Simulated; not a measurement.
# H6Al2, PBE: a self-consistent calculation at fixed positions

Program: an electronic-structure code (development build), plane waves with its own PAW datasets. The cell is a crystal's, with a point defect. It was generated, and needn't be a real material. It carries a charge of -2 e.

## Input

Lengths are in Å, energies in eV and positions fractional. Keys for the starting density, mixing and convergence are left out.

```yaml
crystal:
  lattice:
    - [2.108432, 3.890105, 0.101338]
    - [-2.212238, 3.950038, 0.066496]
    - [0.065465, -2.52755, 3.952786]
  atoms:
    - { symbol: H, position: [0.024604, 0.993075, 0.023878] }
    - { symbol: Al, position: [0.52485, 0.489395, 0.500564] }
    - { symbol: H, position: [0.892921, 0.594835, 0.706574] }
    - { symbol: Al, position: [0.304529, 0.865349, 0.808452] }
    - { symbol: H, position: [0.658302, 0.198323, 0.723636] }
    - { symbol: H, position: [0.106251, 0.410452, 0.270202] }
    - { symbol: H, position: [0.745821, 0.098839, 0.211789] }
    - { symbol: H, position: [0.407246, 0.730436, 0.239052] }
kpoints:
  mp_grid: { grid: [5, 5, 5], shift: [0.5, 0.0, 0.0] }
magnetization:
  spin_polarized: false
scf:
  occupations: { method: fermi_dirac }
  lower_state_search: "off"
hamiltonian:
  pseudopotentials: { kind: paw }
  xc: pbe
total_charge: -2
basis:
  ecutwfc: 420
```

## Result

- Free energy: -1153.8939 eV per cell, -144.2367 eV per atom (its zero depends on the PAW datasets)
- Energy extrapolated to zero smearing: -1153.8723 eV per cell
- Valence electrons: 14
- k-points at the start of the run: 63
- Spin: not polarised

Electrons near each atom are the smooth valence density's integral over a sphere (radii in Å: H 0.66, Al 1.40). The spheres may overlap, only waves up to 11 Å⁻¹ are summed, and the values aren't ionic charges.

| Atom | Electrons |
|---|---|
| H 1 | 0.71 |
| Al 2 | 3.34 |
| H 3 | 0.71 |
| Al 4 | 2.81 |
| H 5 | 0.68 |
| H 6 | 0.67 |
| H 7 | 0.69 |
| H 8 | 0.70 |

Long-wave Fourier components of the smooth valence density, as the integral over the cell of the density times exp(-iG·r), in electrons:

| h k l | d, Å | Re | Im |
|---|---|---|---|
| 0 0 1 | 4.006 | -0.28 | 0.20 |
| 1 1 -1 | 3.677 | -0.06 | -0.19 |
| 0 1 0 | 3.653 | -0.20 | 0.41 |
| 1 0 0 | 3.606 | -0.41 | 0.12 |
| 1 1 0 | 3.348 | 1.86 | -0.20 |
| 0 1 -1 | 3.219 | 2.27 | 0.16 |
| 1 0 -1 | 3.126 | 1.85 | -0.21 |
| 1 0 1 | 2.383 | -0.34 | -0.08 |
| 0 1 1 | 2.370 | 1.00 | -0.35 |
| 1 1 -2 | 2.336 | 0.45 | -0.12 |
| 1 2 -1 | 2.262 | -0.84 | 0.48 |
| 2 1 -1 | 2.208 | -0.49 | -0.45 |
| 1 -1 0 | 2.159 | -0.89 | 0.74 |
| 1 1 1 | 2.089 | 0.58 | -0.29 |

This state isn't known to be the ground state.
